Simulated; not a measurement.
# Mg2In4S7, a composed functional: a self-consistent calculation at fixed positions

Program: an electronic-structure code (development build), plane waves with its own PAW datasets. The cell is a crystal's, with a point defect. It was generated, and needn't be a real material.

## Input

Lengths are in Å, energies in eV and positions fractional. Keys for the starting density, mixing and convergence are left out.

```yaml
crystal:
  lattice:
    - [-0.049805, 5.534013, 5.434348]
    - [5.499835, -0.013391, 5.397934]
    - [5.47016, 5.467924, 0.016284]
  atoms:
    - { symbol: Mg, position: [0.004859, 0.990379, 0.017995] }
    - { symbol: Mg, position: [0.272123, 0.241296, 0.259914] }
    - { symbol: In, position: [0.642062, 0.588776, 0.659955] }
    - { symbol: In, position: [0.099335, 0.648164, 0.573821] }
    - { symbol: In, position: [0.651519, 0.625162, 0.125646] }
    - { symbol: In, position: [0.597821, 0.109748, 0.67581] }
    - { symbol: S, position: [0.352414, 0.395391, 0.354832] }
    - { symbol: S, position: [0.383966, 0.839103, 0.880571] }
    - { symbol: S, position: [0.304663, 0.370295, 0.921786] }
    - { symbol: S, position: [0.863155, 0.366005, 0.908179] }
    - { symbol: S, position: [0.823014, 0.380762, 0.360986] }
    - { symbol: S, position: [0.880228, 0.886418, 0.848668] }
    - { symbol: S, position: [0.455336, 0.855974, 0.370486] }
kpoints:
  mp_grid: { grid: [3, 3, 3], shift: [0.5, 0.5, 0.5] }
magnetization:
  spin_polarized: false
scf:
  occupations: { method: fermi_dirac, width: 0.0155 }
  lower_state_search: "off"
hamiltonian:
  pseudopotentials: { kind: paw }
  xc:
    exchange: { pbe: { weight: 1.0, kappa: 0.78, mu: 0.2419 } }
    correlation: lyp
basis:
  ecutwfc: 420
```

## Result

- Free energy: -32660.2594 eV per cell, -2512.3276 eV per atom (its zero depends on the PAW datasets)
- Energy extrapolated to zero smearing: -32660.2594 eV per cell
- Valence electrons: 114
- k-points at the start of the run: 14
- Spin: not polarised

Electrons near each atom are the smooth valence density's integral over a sphere (radii in Å: Mg 1.40, In 1.40, S 1.32). The spheres may overlap, only waves up to 11 Å⁻¹ are summed, and the values aren't ionic charges.

| Atom | Electrons |
|---|---|
| Mg 1 | 8.93 |
| Mg 2 | 9.47 |
| In 3 | 11.30 |
| In 4 | 11.29 |
| In 5 | 11.50 |
| In 6 | 11.28 |
| S 7 | 5.42 |
| S 8 | 5.32 |
| S 9 | 5.31 |
| S 10 | 5.35 |
| S 11 | 5.39 |
| S 12 | 5.33 |
| S 13 | 5.30 |

Long-wave Fourier components of the smooth valence density, as its integral over the cell times exp(-iG·r), in electrons:

| h k l | d, Å | Re | Im |
|---|---|---|---|
| 1 0 0 | 6.380 | -10.1 | 6.63 |
| 0 1 0 | 6.323 | -11.0 | 4.75 |
| 1 1 1 | 6.304 | -6.79 | -5.79 |
| 0 0 1 | 6.279 | 0.67 | 7.65 |
| 0 1 1 | 5.509 | 1.40 | 4.33 |
| 1 0 1 | 5.507 | -5.04 | 4.46 |
| 1 1 0 | 5.408 | -4.27 | -3.62 |
| 1 -1 0 | 3.923 | 12.1 | -5.67 |
| 2 1 1 | 3.877 | 11.1 | -12.2 |
| 1 1 2 | 3.867 | 16.4 | 2.08 |
| 1 0 -1 | 3.866 | 18.6 | 3.15 |
| 1 2 1 | 3.852 | 11.0 | 1.94 |
| 0 1 -1 | 3.840 | 18.0 | -5.66 |
| 2 0 1 | 3.339 | 12.6 | 22.1 |

This state isn't known to be the ground state.
